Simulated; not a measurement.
# Cu4Ag4S4, r2SCAN +U: a self-consistent calculation at fixed positions

Program: an electronic-structure code (development build), plane waves with its own PAW datasets. The cell matches entry 9011275 of the Crystallography Open Database, at 1.025 times its volume per atom.

## Input

Lengths are in Å, energies in eV and positions fractional. Keys for the starting density, mixing and convergence are left out.

```yaml
crystal:
  lattice:
    - [4.09250825, 0.0, 0.0]
    - [0.0, 6.6716253, 0.0]
    - [0.0, 0.0, -8.03276995]
  atoms:
    - { symbol: Cu, position: [0.0, 0.4328, 0.7514] }
    - { symbol: Cu, position: [0.5, 0.9328, 0.7514] }
    - { symbol: Cu, position: [0.0, 0.5672, 0.2514] }
    - { symbol: Cu, position: [0.5, 0.0672, 0.2514] }
    - { symbol: Ag, position: [0.0, 0.995, 0.5] }
    - { symbol: Ag, position: [0.5, 0.495, 0.5] }
    - { symbol: Ag, position: [0.0, 0.005, 0.0] }
    - { symbol: Ag, position: [0.5, 0.505, 0.0] }
    - { symbol: S, position: [0.0, 0.7859, 0.7516] }
    - { symbol: S, position: [0.5, 0.2859, 0.7516] }
    - { symbol: S, position: [0.0, 0.2141, 0.2516] }
    - { symbol: S, position: [0.5, 0.7141, 0.2516] }
kpoints:
  mp_grid: { grid: [5, 3, 3], shift: [0.0, 0.0, 0.0] }
magnetization:
  spin_polarized: true
scf:
  occupations: { method: fermi_dirac }
hamiltonian:
  pseudopotentials: { kind: paw }
  xc: r2scan
  hubbard:
    projectors: all-electron-ortho-atomic
    sites: [{ species: Cu, l: d, u_eff: 1.57 }]
basis:
  ecutwfc: 500
```

## Result

- Free energy: -60565.4634 eV per cell, -5047.1219 eV per atom (its zero depends on the PAW datasets)
- Energy extrapolated to zero smearing: -60565.4629 eV per cell
- Valence electrons: 176
- k-points at the start of the run: 12
- Spin: collinear, with every site's spin moment under 0.01 μB

Electrons near each atom are the smooth valence density's integral over a sphere (radii in Å: Cu 1.40, Ag 1.40, S 1.32). The spheres may overlap, only waves up to 11 Å⁻¹ are summed, and the values aren't ionic charges.

| Atom | Electrons |
|---|---|
| Cu 1 | 18.68 |
| Cu 2 | 18.68 |
| Cu 3 | 18.68 |
| Cu 4 | 18.68 |
| Ag 5 | 18.04 |
| Ag 6 | 18.04 |
| Ag 7 | 18.04 |
| Ag 8 | 18.04 |
| S 9 | 5.52 |
| S 10 | 5.52 |
| S 11 | 5.52 |
| S 12 | 5.52 |

Long-wave Fourier components of the smooth valence density, as the integral over the cell of the density times exp(-iG·r), in electrons:

| h k l | d, Å | Re | Im |
|---|---|---|---|
| 0 0 2 | 4.016 | -20.4 | 1.44 |
| 1 1 0 | 3.489 | 2.01 | 0.00 |
| 1 -1 0 | 3.489 | 2.01 | 0.00 |
| 0 2 0 | 3.336 | 83.5 | 0.00 |
| 1 1 1 | 3.200 | 13.3 | -1.76 |
| 1 1 -1 | 3.200 | -13.3 | -1.76 |
| 1 -1 1 | 3.200 | -13.3 | 1.76 |
| 1 -1 -1 | 3.200 | 13.3 | 1.76 |
| 0 2 1 | 3.081 | -48.9 | -2.80 |
| 0 2 -1 | 3.081 | 48.9 | -2.80 |
| 1 1 2 | 2.634 | 93.8 | -0.85 |
| 1 1 -2 | 2.634 | 93.8 | 0.85 |
| 1 -1 2 | 2.634 | 93.8 | -0.85 |
| 1 -1 -2 | 2.634 | 93.8 | 0.85 |

This state isn't known to be the ground state.
